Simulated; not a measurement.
# GeF6Rb2, a composed functional: a self-consistent calculation at fixed positions

Program: an electronic-structure code (development build), plane waves with its own PAW datasets. The cell is a known structure type with other elements put in, at an estimated volume, with no exact symmetry. It was generated, and needn't be a real material.

## Input

Lengths are in Å, energies in eV and positions fractional. Keys for the starting density, mixing and convergence are left out.

```yaml
crystal:
  lattice:
    - [3.07430864, 5.29705502, -0.02628797]
    - [-2.83438716, 5.15853671, -0.05630765]
    - [0.02363318, -0.0375411, 4.85669802]
  atoms:
    - { symbol: Ge, position: [0.977978, 0.014631, 0.997042] }
    - { symbol: F, position: [0.314154, 0.833623, 0.219822] }
    - { symbol: F, position: [0.869709, 0.275785, 0.175736] }
    - { symbol: F, position: [0.852657, 0.844047, 0.244978] }
    - { symbol: F, position: [0.158307, 0.126285, 0.802947] }
    - { symbol: F, position: [0.212329, 0.660507, 0.758403] }
    - { symbol: F, position: [0.691253, 0.1723, 0.764654] }
    - { symbol: Rb, position: [0.284932, 0.35542, 0.272178] }
    - { symbol: Rb, position: [0.66209, 0.673886, 0.69928] }
kpoints:
  mp_grid: { grid: [4, 4, 4], shift: [0.5, 0.5, 0.5] }
magnetization:
  spin_polarized: false
scf:
  occupations: { method: gaussian, width: 0.0259 }
  lower_state_search: "off"
hamiltonian:
  pseudopotentials: { kind: paw }
  xc: { exchange: rpbe, correlation: lda }
basis:
  ecutwfc: 420
```

## Result

- Free energy: -15893.5872 eV per cell, -1765.9541 eV per atom (its zero depends on the PAW datasets)
- Energy extrapolated to zero smearing: -15893.5872 eV per cell
- Valence electrons: 74
- k-points at the start of the run: 32
- Spin: not polarised

Electrons near each atom are the smooth valence density's integral over a sphere (radii in Å: Ge 1.40, F 0.96, Rb 1.40). The spheres may overlap, only waves up to 11 Å⁻¹ are summed, and the values aren't ionic charges.

| Atom | Electrons |
|---|---|
| Ge 1 | 14.82 |
| F 2 | 6.71 |
| F 3 | 6.94 |
| F 4 | 6.70 |
| F 5 | 6.77 |
| F 6 | 6.68 |
| F 7 | 6.72 |
| Rb 8 | 7.49 |
| Rb 9 | 7.49 |

Long-wave Fourier components of the smooth valence density, as its integral over the cell times exp(-iG·r), in electrons:

| h k l | d, Å | Re | Im |
|---|---|---|---|
| 1 0 0 | 5.245 | 15.2 | -1.18 |
| 1 1 0 | 5.223 | 17.3 | -1.02 |
| 0 1 0 | 5.040 | 14.5 | -0.54 |
| 0 0 1 | 4.856 | 15.9 | 0.40 |
| 1 1 -1 | 3.585 | 12.3 | -5.77 |
| 1 0 1 | 3.566 | 12.6 | -3.41 |
| 1 0 -1 | 3.561 | 14.3 | 4.14 |
| 1 1 1 | 3.528 | 15.2 | 0.10 |
| 0 1 -1 | 3.527 | 12.0 | -4.06 |
| 0 1 1 | 3.468 | 13.7 | -5.69 |
| 2 1 0 | 3.062 | 6.60 | 0.66 |
| 1 -1 0 | 2.952 | 7.08 | 7.61 |
| 1 2 0 | 2.940 | 8.15 | -4.14 |
| 2 0 0 | 2.623 | -12.0 | 4.02 |

This state isn't known to be the ground state.
